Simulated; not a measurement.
# S8Mg2KSc3, PBE: a self-consistent calculation at fixed positions

Program: an electronic-structure code (development build), plane waves with its own PAW datasets. The cell is a crystal's, with a point defect. It was generated, and needn't be a real material.

## Input

Lengths are in Å, energies in eV and positions fractional. Keys for the starting density, mixing and convergence are left out.

```yaml
crystal:
  lattice:
    - [0.117149, 5.542233, 5.576033]
    - [5.546606, 0.097875, 5.595307]
    - [5.494242, 5.509141, 0.15024]
  atoms:
    - { symbol: S, position: [0.376721, 0.370723, 0.402779] }
    - { symbol: S, position: [0.385913, 0.885665, 0.864555] }
    - { symbol: S, position: [0.380354, 0.347273, 0.882826] }
    - { symbol: S, position: [0.875879, 0.407184, 0.827741] }
    - { symbol: S, position: [0.806055, 0.420171, 0.396277] }
    - { symbol: S, position: [0.855266, 0.873716, 0.870716] }
    - { symbol: S, position: [0.379693, 0.860068, 0.395612] }
    - { symbol: S, position: [0.856041, 0.878261, 0.409185] }
    - { symbol: Mg, position: [0.963481, 0.996643, 0.025611] }
    - { symbol: Mg, position: [0.247112, 0.231891, 0.249281] }
    - { symbol: K, position: [0.641632, 0.599755, 0.640315] }
    - { symbol: Sc, position: [0.095614, 0.632216, 0.630081] }
    - { symbol: Sc, position: [0.640825, 0.595806, 0.137374] }
    - { symbol: Sc, position: [0.61878, 0.105201, 0.657927] }
kpoints:
  mp_grid: { grid: [3, 3, 3], shift: [0.5, 0.5, 0.5] }
magnetization:
  spin_polarized: true
scf:
  occupations: { method: fermi_dirac, width: 0.0561 }
hamiltonian:
  pseudopotentials: { kind: paw }
  xc: pbe
total_charge: -1
basis:
  ecutwfc: 420
```

## Result

- Free energy: -19020.3142 eV per cell, -1358.5939 eV per atom (its zero depends on the PAW datasets)
- Energy extrapolated to zero smearing: -19020.2757 eV per cell
- Valence electrons: 111
- k-points at the start of the run: 14
- Spin: collinear
- Total spin moment of the cell: about 0.5 μB

Electrons near each atom are the smooth valence density's integral over a sphere (radii in Å: S 1.32, Mg 1.40, K 1.40, Sc 1.40). The spheres may overlap, only waves up to 11 Å⁻¹ are summed, and the values aren't ionic charges. The spin moments are the program's own, from other spheres that don't overlap.

| Atom | Electrons | Spin moment, μB |
|---|---|---|
| S 1 | 5.33 | 0.01 |
| S 2 | 5.29 | 0.10 |
| S 3 | 5.39 | 0.04 |
| S 4 | 5.46 | 0.03 |
| S 5 | 5.45 | 0.03 |
| S 6 | 5.44 | 0.00 |
| S 7 | 5.31 | 0.08 |
| S 8 | 5.44 | 0.02 |
| Mg 9 | 8.90 | 0.00 |
| Mg 10 | 9.05 | 0.00 |
| K 11 | 8.37 | 0.01 |
| Sc 12 | 9.48 | 0.00 |
| Sc 13 | 9.46 | 0.00 |
| Sc 14 | 9.59 | 0.00 |

Long-wave Fourier components of the smooth valence density, as its integral over the cell times exp(-iG·r), in electrons:

| h k l | d, Å | Re | Im |
|---|---|---|---|
| 1 1 1 | 6.471 | -7.76 | -7.12 |
| 0 1 0 | 6.320 | -3.72 | 3.56 |
| 1 0 0 | 6.290 | -4.41 | 9.73 |
| 0 0 1 | 6.240 | -5.00 | 6.64 |
| 1 1 0 | 5.507 | -4.28 | 2.41 |
| 1 0 1 | 5.475 | -2.67 | 1.68 |
| 0 1 1 | 5.460 | 1.77 | -1.10 |
| 1 2 1 | 3.938 | 16.2 | 2.56 |
| 2 1 1 | 3.929 | 17.4 | 0.15 |
| 1 1 2 | 3.888 | 16.6 | 2.57 |
| 1 -1 0 | 3.844 | 14.6 | -6.67 |
| 0 1 -1 | 3.838 | 14.9 | -1.73 |
| 1 0 -1 | 3.819 | 14.0 | 0.76 |
| 2 2 1 | 3.371 | 19.6 | -12.2 |

This state isn't known to be the ground state.
